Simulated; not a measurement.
# Sb2Ca4GdPd3B, PBE: a self-consistent calculation at fixed positions

Program: an electronic-structure code (development build), plane waves with its own PAW datasets. The cell is a stack of two films. It was generated, and needn't be a real material.

## Input

Lengths are in Å, energies in eV and positions fractional. Keys for the starting density, mixing and convergence are left out.

```yaml
crystal:
  lattice:
    - [4.475334, 0.000432, -0.001236]
    - [-0.000432, -4.472811, -0.001036]
    - [-0.003698, 0.0031, 13.376453]
  atoms:
    - { symbol: Sb, position: [0.705168, 0.426131, 0.41411] }
    - { symbol: Ca, position: [0.204082, 0.912271, 0.366004] }
    - { symbol: Ca, position: [0.709638, 0.432019, 0.149958] }
    - { symbol: Ca, position: [0.706515, 0.929091, 0.595464] }
    - { symbol: Ca, position: [0.213014, 0.443494, 0.595376] }
    - { symbol: Sb, position: [0.225173, 0.940171, 0.090981] }
    - { symbol: Gd, position: [0.559322, 0.112588, 0.909266] }
    - { symbol: Pd, position: [0.10153, 0.103395, 0.769199] }
    - { symbol: Pd, position: [0.576398, 0.601116, 0.768857] }
    - { symbol: Pd, position: [0.103417, 0.620024, 0.903181] }
    - { symbol: B, position: [0.037304, 0.621746, 0.779196] }
kpoints:
  mp_grid: { grid: [4, 4, 2], shift: [0.0, 0.5, 0.0] }
magnetization:
  spin_polarized: false
scf:
  occupations: { method: fermi_dirac }
  lower_state_search: "off"
hamiltonian:
  pseudopotentials: { kind: paw }
  xc: pbe
basis:
  ecutwfc: 420
```

## Result

- Free energy: -50641.3788 eV per cell, -4603.7617 eV per atom (its zero depends on the PAW datasets)
- Energy extrapolated to zero smearing: -50640.8552 eV per cell
- Valence electrons: 145
- k-points at the start of the run: 16
- Spin: not polarised

Electrons near each atom are the smooth valence density's integral over a sphere (radii in Å: Sb 1.40, Ca 1.40, Gd 1.40, Pd 1.40, B 1.15). The spheres may overlap, only waves up to 11 Å⁻¹ are summed, and the values aren't ionic charges.

| Atom | Electrons |
|---|---|
| Sb 1 | 13.23 |
| Ca 2 | 8.39 |
| Ca 3 | 8.37 |
| Ca 4 | 8.55 |
| Ca 5 | 8.60 |
| Sb 6 | 13.20 |
| Gd 7 | 15.91 |
| Pd 8 | 17.42 |
| Pd 9 | 17.47 |
| Pd 10 | 17.74 |
| B 11 | 3.73 |

Long-wave Fourier components of the smooth valence density, as its integral over the cell times exp(-iG·r), in electrons:

| h k l | d, Å | Re | Im |
|---|---|---|---|
| 0 0 1 | 13.377 | 16.9 | 37.8 |
| 0 0 2 | 6.688 | -7.54 | 22.3 |
| 1 0 0 | 4.475 | -1.70 | -6.74 |
| 0 1 0 | 4.473 | -2.14 | 2.95 |
| 0 0 3 | 4.459 | -15.8 | -17.1 |
| 1 0 -1 | 4.245 | -3.59 | -14.5 |
| 1 0 1 | 4.243 | 5.92 | -12.5 |
| 0 1 -1 | 4.242 | 12.1 | 6.14 |
| 0 1 1 | 4.241 | 7.22 | 2.15 |
| 1 0 -2 | 3.720 | -0.08 | 0.75 |
| 0 1 -2 | 3.719 | 2.14 | 5.73 |
| 1 0 2 | 3.719 | -4.18 | -0.12 |
| 0 1 2 | 3.717 | 3.09 | -8.04 |
| 0 0 4 | 3.344 | -25.3 | -0.84 |

This state isn't known to be the ground state.
